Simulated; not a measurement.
# Cs2Cr2Cl6, PBE: a self-consistent calculation at fixed positions

Program: an electronic-structure code (development build), plane waves with its own PAW datasets. The cell matches entry 1524914 of the Crystallography Open Database, at 0.973 times its volume per atom.

## Input

Lengths are in Å, energies in eV and positions fractional. Keys for the starting density, mixing and convergence are left out.

```yaml
crystal:
  lattice:
    - [3.595393, 6.227403, 0.0]
    - [-3.595393, 6.227403, 0.0]
    - [0.0, 0.0, 6.168061]
  atoms:
    - { symbol: Cs, position: [0.3333, 0.3334, 0.75] }
    - { symbol: Cs, position: [0.6666, 0.6667, 0.25] }
    - { symbol: Cr, position: [0.0, 0.0, 0.0014] }
    - { symbol: Cr, position: [0.0, 0.0, 0.5014] }
    - { symbol: Cl, position: [0.1572, 0.6856, 0.2772] }
    - { symbol: Cl, position: [0.3144, 0.8428, 0.7772] }
    - { symbol: Cl, position: [0.1572, 0.1572, 0.2772] }
    - { symbol: Cl, position: [0.8428, 0.3144, 0.7772] }
    - { symbol: Cl, position: [0.6856, 0.1572, 0.2772] }
    - { symbol: Cl, position: [0.8428, 0.8428, 0.7772] }
kpoints:
  mp_grid: { grid: [3, 3, 3], shift: [0.0, 0.0, 0.0] }
magnetization:
  spin_polarized: false
scf:
  occupations: { method: fermi_dirac }
  lower_state_search: "off"
hamiltonian:
  pseudopotentials: { kind: paw }
  xc: pbe
basis:
  ecutwfc: 420
```

## Result

- Free energy: -24585.0078 eV per cell, -2458.5008 eV per atom (its zero depends on the PAW datasets)
- Energy extrapolated to zero smearing: -24584.7548 eV per cell
- Valence electrons: 88
- k-points at the start of the run: 10
- Spin: not polarised

Electrons near each atom are the smooth valence density's integral over a sphere (radii in Å: Cs 1.40, Cr 1.40, Cl 1.28). The spheres may overlap, only waves up to 11 Å⁻¹ are summed, and the values aren't ionic charges.

| Atom | Electrons |
|---|---|
| Cs 1 | 6.69 |
| Cs 2 | 6.69 |
| Cr 3 | 13.15 |
| Cr 4 | 13.15 |
| Cl 5 | 6.23 |
| Cl 6 | 6.23 |
| Cl 7 | 6.23 |
| Cl 8 | 6.23 |
| Cl 9 | 6.23 |
| Cl 10 | 6.23 |

Long-wave Fourier components of the smooth valence density, as its integral over the cell times exp(-iG·r), in electrons:

| h k l | d, Å | Re | Im |
|---|---|---|---|
| 0 1 0 | 6.227 | 26.8 | 0.00 |
| 1 0 0 | 6.227 | 26.8 | 0.00 |
| 1 1 0 | 6.227 | 26.8 | 0.00 |
| 0 1 1 | 4.382 | 1.37 | 1.32 |
| 0 1 -1 | 4.382 | -1.37 | 1.33 |
| 1 0 1 | 4.382 | 1.37 | 1.33 |
| 1 0 -1 | 4.382 | -1.37 | 1.32 |
| 1 1 1 | 4.382 | -1.38 | -1.32 |
| 1 1 -1 | 4.382 | 1.38 | -1.32 |
| 1 -1 0 | 3.595 | 20.3 | 0.01 |
| 1 2 0 | 3.595 | 20.3 | 0.00 |
| 2 1 0 | 3.595 | 20.3 | 0.00 |
| 0 2 0 | 3.114 | 5.00 | 0.00 |
| 2 0 0 | 3.114 | 5.00 | 0.00 |

This state isn't known to be the ground state.
